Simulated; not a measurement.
# Co2, PBE: a self-consistent calculation at fixed positions

Program: an electronic-structure code (development build), plane waves with its own PAW datasets. The cell is a known structure type with other elements put in, at an estimated volume. It was generated, and needn't be a real material.

## Input

Lengths are in Å, energies in eV and positions fractional. Keys for the starting density, mixing and convergence are left out.

```yaml
crystal:
  lattice:
    - [2.86531496, -0.05200037, 0.09260442]
    - [0.03737843, 2.81861928, 0.00402719]
    - [0.10831805, -0.03997109, 2.87801405]
  atoms:
    - { symbol: Co, position: [0.993186204, 0.990373807, 0.001661625], spin: 2.06, spin_axis: [0.0, 0.0, 1.0] }
    - { symbol: Co, position: [0.511835138, 0.483111149, 0.512856651], spin: 2.06, spin_axis: [0.86603, 0.0, -0.5] }
kpoints:
  mp_grid: { grid: [6, 6, 6], shift: [0.0, 0.0, 0.0] }
magnetization:
  noncollinear: true
  spin_orbit: false
scf:
  occupations: { method: fermi_dirac }
hamiltonian:
  pseudopotentials: { kind: paw }
  xc: pbe
basis:
  ecutwfc: 420
```

## Result

The moments were held by a constraint that the input above leaves out: spin_locking {"lock_directions": true}.

- Free energy: -10251.5014 eV per cell, -5125.7507 eV per atom (its zero depends on the PAW datasets)
- Energy extrapolated to zero smearing: -10251.4201 eV per cell
- Valence electrons: 34
- k-points at the start of the run: 112
- Spin: spinor wavefunctions
- Total spin moment of the cell: about (1.0, 0.0, 0.6) μB

Electrons near each atom are the smooth valence density's integral over a sphere (radii in Å: Co 1.39). The spheres may overlap, only waves up to 11 Å⁻¹ are summed, and the values aren't ionic charges. The spin moments are the program's own, under a smooth weight round each atom that overlaps its neighbours', so an atom can show some of a neighbour's spin and they needn't add up to the total.

| Atom | Electrons | Spin moment (x, y, z), μB |
|---|---|---|
| Co 1 | 16.73 | 0.01, 0.00, 1.12 |
| Co 2 | 16.73 | 0.97, 0.00, -0.55 |

Long-wave Fourier components of the smooth valence density, as its integral over the cell times exp(-iG·r), in electrons:

| h k l | d, Å | Re | Im |
|---|---|---|---|
| 0 0 1 | 2.873 | 0.04 | 0.87 |
| 1 0 0 | 2.860 | 0.02 | 1.44 |
| 0 1 0 | 2.819 | 0.05 | -0.56 |
| 1 0 1 | 2.102 | 19.7 | -1.21 |
| 0 1 -1 | 2.024 | 19.0 | 2.47 |
| 1 -1 0 | 2.012 | 19.0 | -1.89 |
| 1 1 0 | 2.004 | 19.0 | 1.29 |
| 0 1 1 | 2.000 | 19.0 | 0.72 |
| 1 0 -1 | 1.960 | 18.7 | 0.56 |
| 1 -1 1 | 1.694 | 0.27 | 1.87 |
| 1 1 1 | 1.676 | -0.02 | 1.14 |
| 1 -1 -1 | 1.605 | 0.04 | 0.70 |
| 0 0 2 | 1.437 | 13.3 | -1.22 |
| 2 0 0 | 1.430 | 13.2 | -0.42 |
